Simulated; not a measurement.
# Zr2O2Si2, PBE: a self-consistent calculation at fixed positions

Program: an electronic-structure code (development build), plane waves with its own PAW datasets. The cell matches entry 1538428 of the Crystallography Open Database, at 0.988 times its volume per atom.

## Input

Lengths are in Å, energies in eV and positions fractional. Keys for the starting density, mixing and convergence are left out.

```yaml
crystal:
  lattice:
    - [3.505504, 0.0, 0.0]
    - [0.0, 3.505504, 0.0]
    - [0.0, 0.0, 7.897343]
  atoms:
    - { symbol: Zr, position: [0.0, 0.5, 0.27] }
    - { symbol: Zr, position: [0.5, 0.0, 0.73] }
    - { symbol: O, position: [0.0, 0.5, 0.625] }
    - { symbol: O, position: [0.5, 0.0, 0.375] }
    - { symbol: Si, position: [0.0, 0.0, 0.0] }
    - { symbol: Si, position: [0.5, 0.5, 0.0] }
kpoints:
  mp_grid: { grid: [5, 5, 3], shift: [0.0, 0.0, 0.0] }
magnetization:
  spin_polarized: false
scf:
  occupations: { method: fermi_dirac, width: 0.1093 }
  lower_state_search: "off"
hamiltonian:
  pseudopotentials: { kind: paw }
  xc: pbe
basis:
  ecutwfc: 420
```

## Result

- Free energy: -10777.5651 eV per cell, -1796.2609 eV per atom (its zero depends on the PAW datasets)
- Energy extrapolated to zero smearing: -10777.5322 eV per cell
- Valence electrons: 44
- k-points at the start of the run: 12
- Spin: not polarised

Electrons near each atom are the smooth valence density's integral over a sphere (radii in Å: Zr 1.40, O 0.95, Si 1.40). The spheres may overlap, only waves up to 11 Å⁻¹ are summed, and the values aren't ionic charges.

| Atom | Electrons |
|---|---|
| Zr 1 | 9.80 |
| Zr 2 | 9.80 |
| O 3 | 5.47 |
| O 4 | 5.47 |
| Si 5 | 3.74 |
| Si 6 | 3.74 |

Long-wave Fourier components of the smooth valence density, as its integral over the cell times exp(-iG·r), in electrons:

| h k l | d, Å | Re | Im |
|---|---|---|---|
| 0 0 1 | 7.897 | -4.08 | 0.00 |
| 0 0 2 | 3.949 | -10.9 | 0.00 |
| 0 1 1 | 3.204 | 0.00 | 5.89 |
| 0 1 -1 | 3.204 | 0.00 | -5.89 |
| 1 0 1 | 3.204 | 0.00 | -5.89 |
| 1 0 -1 | 3.204 | 0.00 | 5.89 |
| 0 0 3 | 2.632 | 10.3 | 0.00 |
| 0 1 2 | 2.622 | 0.00 | 5.79 |
| 0 1 -2 | 2.622 | 0.00 | -5.79 |
| 1 0 2 | 2.622 | 0.00 | -5.79 |
| 1 0 -2 | 2.622 | 0.00 | 5.79 |
| 1 1 0 | 2.479 | -15.7 | 0.00 |
| 1 -1 0 | 2.479 | -15.7 | 0.00 |
| 1 1 1 | 2.365 | 7.04 | 0.00 |

This state isn't known to be the ground state.
